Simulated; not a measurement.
# Se6Gd2Ba2Au2, r2SCAN: a self-consistent calculation at fixed positions

Program: an electronic-structure code (development build), plane waves with its own PAW datasets. The cell is strained, with displaced atoms. It was generated, and needn't be a real material.

## Input

Lengths are in Å, energies in eV and positions fractional. Keys for the starting density, mixing and convergence are left out.

```yaml
crystal:
  lattice:
    - [4.136383, -0.022245, -0.004473]
    - [2.105256, -6.889305, 0.064825]
    - [0.011317, 0.101835, -10.4683]
  atoms:
    - { symbol: Se, position: [0.371133, 0.27841, 0.948153] }
    - { symbol: Se, position: [0.640982, 0.724172, 0.446509] }
    - { symbol: Se, position: [0.654943, 0.720027, 0.055272] }
    - { symbol: Se, position: [0.369672, 0.273893, 0.547789] }
    - { symbol: Gd, position: [0.012403, 0.00028, 0.002253] }
    - { symbol: Gd, position: [0.007053, 0.991706, 0.497526] }
    - { symbol: Ba, position: [0.761796, 0.4906, 0.747782] }
    - { symbol: Ba, position: [0.254607, 0.495289, 0.248985] }
    - { symbol: Se, position: [0.0743, 0.847181, 0.749908] }
    - { symbol: Se, position: [0.923697, 0.15252, 0.252654] }
    - { symbol: Au, position: [0.469269, 0.068217, 0.750879] }
    - { symbol: Au, position: [0.535256, 0.932919, 0.254443] }
kpoints:
  mp_grid: { grid: [5, 3, 2], shift: [0.0, 0.0, 0.0] }
magnetization:
  spin_polarized: false
scf:
  occupations: { method: gaussian, width: 0.0564 }
  lower_state_search: standard
hamiltonian:
  pseudopotentials: { kind: paw }
  xc: r2scan
basis:
  ecutwfc: 500
```

## Result

- Free energy: -89820.5849 eV per cell, -7485.0487 eV per atom (its zero depends on the PAW datasets)
- Energy extrapolated to zero smearing: -89820.5781 eV per cell
- Valence electrons: 190
- k-points at the start of the run: 16
- Spin: not polarised

Electrons near each atom are the smooth valence density's integral over a sphere (radii in Å: Se 1.40, Gd 1.40, Ba 1.40, Au 1.40). The spheres may overlap, only waves up to 11 Å⁻¹ are summed, and the values aren't ionic charges.

| Atom | Electrons |
|---|---|
| Se 1 | 15.21 |
| Se 2 | 15.23 |
| Se 3 | 15.19 |
| Se 4 | 15.18 |
| Gd 5 | 15.82 |
| Gd 6 | 15.87 |
| Ba 7 | 7.38 |
| Ba 8 | 7.39 |
| Se 9 | 15.27 |
| Se 10 | 15.30 |
| Au 11 | 18.04 |
| Au 12 | 18.08 |

Long-wave Fourier components of the smooth valence density, as its integral over the cell times exp(-iG·r), in electrons:

| h k l | d, Å | Re | Im |
|---|---|---|---|
| 0 0 1 | 10.467 | -0.92 | -1.34 |
| 0 1 0 | 6.877 | 54.3 | -0.05 |
| 0 1 -1 | 5.800 | -9.71 | -0.51 |
| 0 1 1 | 5.697 | 7.44 | -1.03 |
| 0 0 2 | 5.233 | 0.39 | 1.62 |
| 0 1 -2 | 4.204 | -12.1 | -1.04 |
| 0 1 2 | 4.126 | -10.7 | 1.63 |
| 1 1 0 | 3.973 | -12.8 | 1.47 |
| 1 0 0 | 3.949 | -12.2 | 0.82 |
| 1 1 -1 | 3.719 | 20.1 | -0.74 |
| 1 1 1 | 3.710 | -20.1 | 0.57 |
| 1 0 1 | 3.704 | 20.5 | -0.16 |
| 1 0 -1 | 3.686 | -18.7 | 0.20 |
| 0 0 3 | 3.489 | 0.51 | -2.27 |

This state isn't known to be the ground state.
